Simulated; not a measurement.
# Cl8Pa2, PBE: a self-consistent calculation at fixed positions

Program: an electronic-structure code (development build), plane waves with its own PAW datasets. The cell is strained, with displaced atoms. It was generated, and needn't be a real material.

## Input

Lengths are in Å, energies in eV and positions fractional. Keys for the starting density, mixing and convergence are left out.

```yaml
crystal:
  lattice:
    - [-4.178851, 4.138135, 3.674758]
    - [4.208576, -4.145769, 3.71659]
    - [4.419903, 4.38682, -3.683306]
  atoms:
    - { symbol: Cl, position: [0.350941, 0.775569, 0.565242] }
    - { symbol: Cl, position: [0.788624, 0.743528, 0.416712] }
    - { symbol: Cl, position: [0.752455, 0.813165, 0.955152] }
    - { symbol: Cl, position: [0.801131, 0.350198, 0.040504] }
    - { symbol: Cl, position: [0.656923, 0.200248, 0.421023] }
    - { symbol: Cl, position: [0.174102, 0.62689, 0.92601] }
    - { symbol: Cl, position: [0.286357, 0.215782, 0.055234] }
    - { symbol: Cl, position: [0.231546, 0.26645, 0.577531] }
    - { symbol: Pa, position: [0.096404, 0.869268, 0.249357] }
    - { symbol: Pa, position: [0.877988, 0.1185, 0.763176] }
kpoints:
  mp_grid: { grid: [3, 3, 3], shift: [0.5, 0.5, 0.5] }
magnetization:
  spin_polarized: false
scf:
  occupations: { method: fermi_dirac }
  lower_state_search: "off"
hamiltonian:
  pseudopotentials: { kind: paw }
  xc: pbe
basis:
  ecutwfc: 420
```

## Result

- Free energy: -35949.4374 eV per cell, -3594.9437 eV per atom (its zero depends on the PAW datasets)
- Energy extrapolated to zero smearing: -35949.1426 eV per cell
- Valence electrons: 82
- k-points at the start of the run: 14
- Spin: not polarised

Electrons near each atom are the smooth valence density's integral over a sphere (radii in Å: Cl 1.28, Pa 1.40). The spheres may overlap, only waves up to 11 Å⁻¹ are summed, and the values aren't ionic charges.

| Atom | Electrons |
|---|---|
| Cl 1 | 6.19 |
| Cl 2 | 6.26 |
| Cl 3 | 6.31 |
| Cl 4 | 6.28 |
| Cl 5 | 6.18 |
| Cl 6 | 6.22 |
| Cl 7 | 6.22 |
| Cl 8 | 6.22 |
| Pa 9 | 9.61 |
| Pa 10 | 9.59 |

Long-wave Fourier components of the smooth valence density, as its integral over the cell times exp(-iG·r), in electrons:

| h k l | d, Å | Re | Im |
|---|---|---|---|
| 0 0 1 | 6.235 | 2.05 | 0.12 |
| 1 -1 0 | 5.894 | 1.81 | 0.43 |
| 0 1 0 | 5.633 | 10.9 | -0.20 |
| 1 0 -1 | 5.588 | 9.44 | 1.62 |
| 0 1 -1 | 5.588 | -11.8 | -0.85 |
| 1 0 0 | 5.575 | 12.8 | 1.56 |
| 1 -1 -1 | 4.309 | 19.4 | 1.04 |
| 1 -1 1 | 4.257 | -19.7 | -1.92 |
| 1 1 -1 | 3.696 | -2.84 | 0.70 |
| 0 1 1 | 3.482 | 0.66 | -2.00 |
| 1 0 -2 | 3.464 | 3.55 | -2.35 |
| 1 0 1 | 3.455 | 5.42 | 1.25 |
| 0 1 -2 | 3.451 | -0.53 | -1.69 |
| 1 -2 0 | 3.363 | 3.59 | -0.34 |

This state isn't known to be the ground state.
